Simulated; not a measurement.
# H6TeK2, PBE with spin-orbit coupling: a self-consistent calculation at fixed positions

Program: an electronic-structure code (development build), plane waves with its own PAW datasets. The cell is a known structure type with other elements put in, at an estimated volume. It was generated, and needn't be a real material.

## Input

Lengths are in Å, energies in eV and positions fractional. Keys for the starting density, mixing and convergence are left out.

```yaml
crystal:
  lattice:
    - [0.0, 4.229466, 4.229466]
    - [4.229466, 0.0, 4.229466]
    - [4.229466, 4.229466, 0.0]
  atoms:
    - { symbol: H, position: [0.7518, 0.2482, 0.2482] }
    - { symbol: H, position: [0.2482, 0.7518, 0.2482] }
    - { symbol: H, position: [0.2482, 0.7518, 0.7518] }
    - { symbol: H, position: [0.7518, 0.2482, 0.7518] }
    - { symbol: H, position: [0.2482, 0.2482, 0.7518] }
    - { symbol: H, position: [0.7518, 0.7518, 0.2482] }
    - { symbol: Te, position: [0.0, 0.0, 0.0] }
    - { symbol: K, position: [0.25, 0.25, 0.25] }
    - { symbol: K, position: [0.75, 0.75, 0.75] }
kpoints:
  mp_grid: { grid: [4, 4, 4], shift: [0.0, 0.0, 0.0] }
magnetization:
  noncollinear: true
  spin_orbit: true
scf:
  occupations: { method: fermi_dirac }
hamiltonian:
  pseudopotentials: { kind: paw_fr }
  xc: pbe
basis:
  ecutwfc: 420
```

## Result

- Free energy: -10150.8113 eV per cell, -1127.8679 eV per atom (its zero depends on the PAW datasets)
- Energy extrapolated to zero smearing: -10150.8079 eV per cell
- Valence electrons: 40
- k-points at the start of the run: 8
- Spin: spinor wavefunctions, with every site's spin moment under 0.01 μB

Electrons near each atom are the smooth valence density's integral over a sphere (radii in Å: H 0.66, Te 1.40, K 1.40). The spheres may overlap, only waves up to 11 Å⁻¹ are summed, and the values aren't ionic charges.

| Atom | Electrons |
|---|---|
| H 1 | 0.59 |
| H 2 | 0.59 |
| H 3 | 0.59 |
| H 4 | 0.59 |
| H 5 | 0.59 |
| H 6 | 0.59 |
| Te 7 | 13.93 |
| K 8 | 7.81 |
| K 9 | 7.81 |

Long-wave Fourier components of the smooth valence density, as its integral over the cell times exp(-iG·r), in electrons:

| h k l | d, Å | Re | Im |
|---|---|---|---|
| 0 0 1 | 4.884 | 12.6 | 0.00 |
| 0 1 0 | 4.884 | 12.6 | 0.00 |
| 1 0 0 | 4.884 | 12.6 | 0.00 |
| 1 1 1 | 4.884 | 12.6 | 0.00 |
| 0 1 1 | 4.229 | 0.77 | 0.00 |
| 1 0 1 | 4.229 | 0.77 | 0.00 |
| 1 1 0 | 4.229 | 0.77 | 0.00 |
| 0 1 -1 | 2.991 | 17.9 | 0.00 |
| 1 0 -1 | 2.991 | 17.9 | 0.00 |
| 1 1 2 | 2.991 | 17.9 | 0.00 |
| 1 -1 0 | 2.991 | 17.9 | 0.00 |
| 1 2 1 | 2.991 | 17.9 | 0.00 |
| 2 1 1 | 2.991 | 17.9 | 0.00 |
| 0 1 2 | 2.550 | 7.97 | 0.00 |

This state isn't known to be the ground state.
